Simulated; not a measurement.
# Tl2K2O2, r2SCAN with spin-orbit coupling: a self-consistent calculation at fixed positions

Program: an electronic-structure code (development build), plane waves with its own PAW datasets. The cell is a crystal's, with a point defect. It was generated, and needn't be a real material.

## Input

Lengths are in Å, energies in eV and positions fractional. Keys for the starting density, mixing and convergence are left out.

```yaml
crystal:
  lattice:
    - [0.022224, 3.550822, -0.004182]
    - [6.664597, -1.735917, -0.012215]
    - [1.865501, 0.017919, -5.937597]
  atoms:
    - { symbol: Tl, position: [0.334717, 0.729715, 0.857233] }
    - { symbol: K, position: [0.627126, 0.268126, 0.148005] }
    - { symbol: K, position: [0.160715, 0.240839, 0.662148] }
    - { symbol: Tl, position: [0.902514, 0.752403, 0.322176] }
    - { symbol: O, position: [0.747843, 0.459742, 0.789829] }
    - { symbol: O, position: [0.23466, 0.506561, 0.244066] }
kpoints:
  mp_grid: { grid: [5, 3, 3], shift: [0.0, 0.0, 0.5] }
magnetization:
  noncollinear: true
  spin_orbit: true
scf:
  occupations: { method: fermi_dirac }
hamiltonian:
  pseudopotentials: { kind: paw_fr }
  xc: r2scan
basis:
  ecutwfc: 500
```

## Result

- Free energy: -27072.5680 eV per cell, -4512.0947 eV per atom (its zero depends on the PAW datasets)
- Energy extrapolated to zero smearing: -27072.5680 eV per cell
- Valence electrons: 56
- k-points at the start of the run: 23
- Spin: spinor wavefunctions, with every site's spin moment under 0.01 μB

Electrons near each atom are the smooth valence density's integral over a sphere (radii in Å: Tl 1.40, K 1.40, O 0.95). The spheres may overlap, only waves up to 11 Å⁻¹ are summed, and the values aren't ionic charges.

| Atom | Electrons |
|---|---|
| Tl 1 | 11.21 |
| K 2 | 8.02 |
| K 3 | 7.90 |
| Tl 4 | 11.19 |
| O 5 | 5.55 |
| O 6 | 5.55 |

Long-wave Fourier components of the smooth valence density, as the integral over the cell of the density times exp(-iG·r), in electrons:

| h k l | d, Å | Re | Im |
|---|---|---|---|
| 0 1 0 | 6.364 | -13.1 | 5.62 |
| 0 0 1 | 5.934 | 4.18 | -1.01 |
| 0 1 1 | 5.191 | 0.07 | 1.12 |
| 0 1 -1 | 3.805 | -5.54 | 0.61 |
| 1 0 0 | 3.430 | 1.85 | -2.93 |
| 1 -1 0 | 3.410 | -2.09 | -3.10 |
| 0 2 1 | 3.241 | 0.13 | 0.36 |
| 0 2 0 | 3.182 | -16.0 | 1.39 |
| 1 0 1 | 3.083 | -2.41 | -3.46 |
| 0 1 2 | 3.067 | -12.8 | -3.51 |
| 1 -1 -1 | 3.063 | -5.10 | 2.69 |
| 0 0 2 | 2.967 | -18.2 | 4.62 |
| 1 0 -1 | 2.867 | -13.3 | 3.12 |
| 1 -1 1 | 2.861 | -13.7 | -1.55 |

This state isn't known to be the ground state.
